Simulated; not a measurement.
# H2Al2Sr, r2SCAN: a self-consistent calculation at fixed positions

Program: an electronic-structure code (development build), plane waves with its own PAW datasets. The cell is a slab in vacuum. It was generated, and needn't be a real material.

## Input

Lengths are in Å, energies in eV and positions fractional. Keys for the starting density, mixing and convergence are left out.

```yaml
crystal:
  lattice:
    - [4.500769, 0.0, 0.0]
    - [2.165924, 3.824897, 0.0]
    - [0.0, 0.0, 19.96297166]
  atoms:
    - { symbol: H, position: [0.345833, 0.33077, 0.4701408] }
    - { symbol: H, position: [0.674306, 0.676785, 0.42578831] }
    - { symbol: Al, position: [0.342707, 0.346463, 0.55835203] }
    - { symbol: Al, position: [0.712001, 0.650898, 0.57421169] }
    - { symbol: Sr, position: [0.001043, 0.01814, 0.44648669] }
kpoints:
  mp_grid: { grid: [5, 5, 1], shift: [0.0, 0.5, 0.0] }
magnetization:
  spin_polarized: false
scf:
  occupations: { method: gaussian, width: 0.0509 }
  lower_state_search: "off"
hamiltonian:
  pseudopotentials: { kind: paw }
  xc: r2scan
efield:
  axis: 3
  dipole_correction: true
basis:
  ecutwfc: 500
```

## Result

- Free energy: -4667.4771 eV per cell, -933.4954 eV per atom (its zero depends on the PAW datasets)
- Energy extrapolated to zero smearing: -4667.4771 eV per cell
- Valence electrons: 18
- k-points at the start of the run: 13
- Spin: not polarised

Electrons near each atom are the smooth valence density's integral over a sphere (radii in Å: H 0.66, Al 1.40, Sr 1.40). The spheres may overlap, only waves up to 11 Å⁻¹ are summed, and the values aren't ionic charges.

| Atom | Electrons |
|---|---|
| H 1 | 0.67 |
| H 2 | 0.62 |
| Al 3 | 2.19 |
| Al 4 | 1.96 |
| Sr 5 | 7.98 |

Long-wave Fourier components of the smooth valence density, as its integral over the cell times exp(-iG·r), in electrons:

| h k l | d, Å | Re | Im |
|---|---|---|---|
| 0 0 1 | 19.963 | -16.4 | -1.47 |
| 0 0 2 | 9.982 | 12.2 | 2.93 |
| 0 0 3 | 6.654 | -6.87 | -4.23 |
| 0 0 4 | 4.991 | 1.78 | 5.10 |
| 0 0 5 | 3.993 | 2.02 | -5.27 |
| 1 0 0 | 3.916 | 4.13 | 0.17 |
| 1 0 1 | 3.843 | -3.67 | -1.94 |
| 1 0 -1 | 3.843 | -4.10 | 1.84 |
| 1 1 0 | 3.842 | 3.80 | -0.45 |
| 0 1 0 | 3.825 | 3.77 | -0.64 |
| 1 1 1 | 3.772 | -4.12 | -1.55 |
| 1 1 -1 | 3.772 | -3.09 | 2.22 |
| 0 1 1 | 3.757 | -3.50 | -1.28 |
| 0 1 -1 | 3.757 | -3.63 | 2.66 |

This state isn't known to be the ground state.
